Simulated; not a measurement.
# Sr2Ru2O4, LDA with spin-orbit coupling: a self-consistent calculation at fixed positions

Program: an electronic-structure code (development build), plane waves with its own PAW datasets. The cell is a known structure type with other elements put in, then strained and with its atoms displaced. It was generated, and needn't be a real material.

## Input

Lengths are in Å, energies in eV and positions fractional. Keys for the starting density, mixing and convergence are left out.

```yaml
crystal:
  lattice:
    - [3.661004, -0.039375, 0.060649]
    - [1.920456, -8.257655, 0.066511]
    - [-0.066306, 0.017317, -4.041463]
  atoms:
    - { symbol: Sr, position: [0.286524, 0.348746, 0.764612] }
    - { symbol: Sr, position: [0.712199, 0.689247, 0.296899] }
    - { symbol: Ru, position: [0.079844, 0.892559, 0.749129], spin: 2, spin_axis: [-0.0164, 0.00428, -0.99986] }
    - { symbol: Ru, position: [0.919001, 0.12418, 0.247782], spin: 2, spin_axis: [-0.0164, 0.00428, -0.99986] }
    - { symbol: O, position: [0.888705, 0.118145, 0.782346] }
    - { symbol: O, position: [0.034947, 0.889043, 0.23136] }
    - { symbol: O, position: [0.132705, 0.637383, 0.759805] }
    - { symbol: O, position: [0.812017, 0.363092, 0.242129] }
kpoints:
  mp_grid: { grid: [5, 3, 5], shift: [0.5, 0.0, 0.0] }
magnetization:
  noncollinear: true
  spin_orbit: true
scf:
  occupations: { method: fermi_dirac }
hamiltonian:
  pseudopotentials: { kind: paw_fr }
  xc: lda
basis:
  ecutwfc: 420
```

## Result

- Free energy: -20631.8938 eV per cell, -2578.9867 eV per atom (its zero depends on the PAW datasets)
- Energy extrapolated to zero smearing: -20631.7743 eV per cell
- Valence electrons: 76
- k-points at the start of the run: 75
- Spin: spinor wavefunctions
- Total spin moment of the cell: about (0.2, 0.3, -0.6) μB

Electrons near each atom are the smooth valence density's integral over a sphere (radii in Å: Sr 1.40, Ru 1.40, O 0.95). The spheres may overlap, only waves up to 11 Å⁻¹ are summed, and the values aren't ionic charges. The spin moments are the program's own, under a smooth weight round each atom that overlaps its neighbours', so an atom can show some of a neighbour's spin and they needn't add up to the total.

| Atom | Electrons | Spin moment (x, y, z), μB |
|---|---|---|
| Sr 1 | 8.12 | 0.00, 0.00, 0.00 |
| Sr 2 | 8.20 | 0.00, 0.00, 0.00 |
| Ru 3 | 15.54 | 0.07, 0.09, -0.19 |
| Ru 4 | 15.63 | 0.09, 0.14, -0.21 |
| O 5 | 5.78 | 0.03, 0.04, -0.07 |
| O 6 | 5.78 | 0.03, 0.04, -0.07 |
| O 7 | 5.60 | 0.01, 0.01, -0.02 |
| O 8 | 5.61 | 0.01, 0.03, -0.04 |

Long-wave Fourier components of the smooth valence density, as its integral over the cell times exp(-iG·r), in electrons:

| h k l | d, Å | Re | Im |
|---|---|---|---|
| 0 1 0 | 8.236 | 14.8 | -0.31 |
| 0 2 0 | 4.118 | -4.16 | 1.26 |
| 0 0 1 | 4.040 | 1.05 | 0.17 |
| 0 1 -1 | 3.639 | 7.58 | -1.69 |
| 0 1 1 | 3.615 | -5.26 | -3.04 |
| 1 1 0 | 3.588 | 24.8 | 2.46 |
| 1 0 0 | 3.556 | 29.9 | 2.99 |
| 1 2 0 | 3.075 | 16.6 | -3.70 |
| 1 -1 0 | 3.015 | 9.73 | 0.76 |
| 0 2 -1 | 2.896 | 9.39 | -2.53 |
| 0 2 1 | 2.872 | -7.50 | 3.82 |
| 0 3 0 | 2.745 | 0.19 | -0.97 |
| 1 1 -1 | 2.729 | 17.3 | 1.47 |
| 1 0 -1 | 2.710 | -18.0 | -1.34 |

This state isn't known to be the ground state.
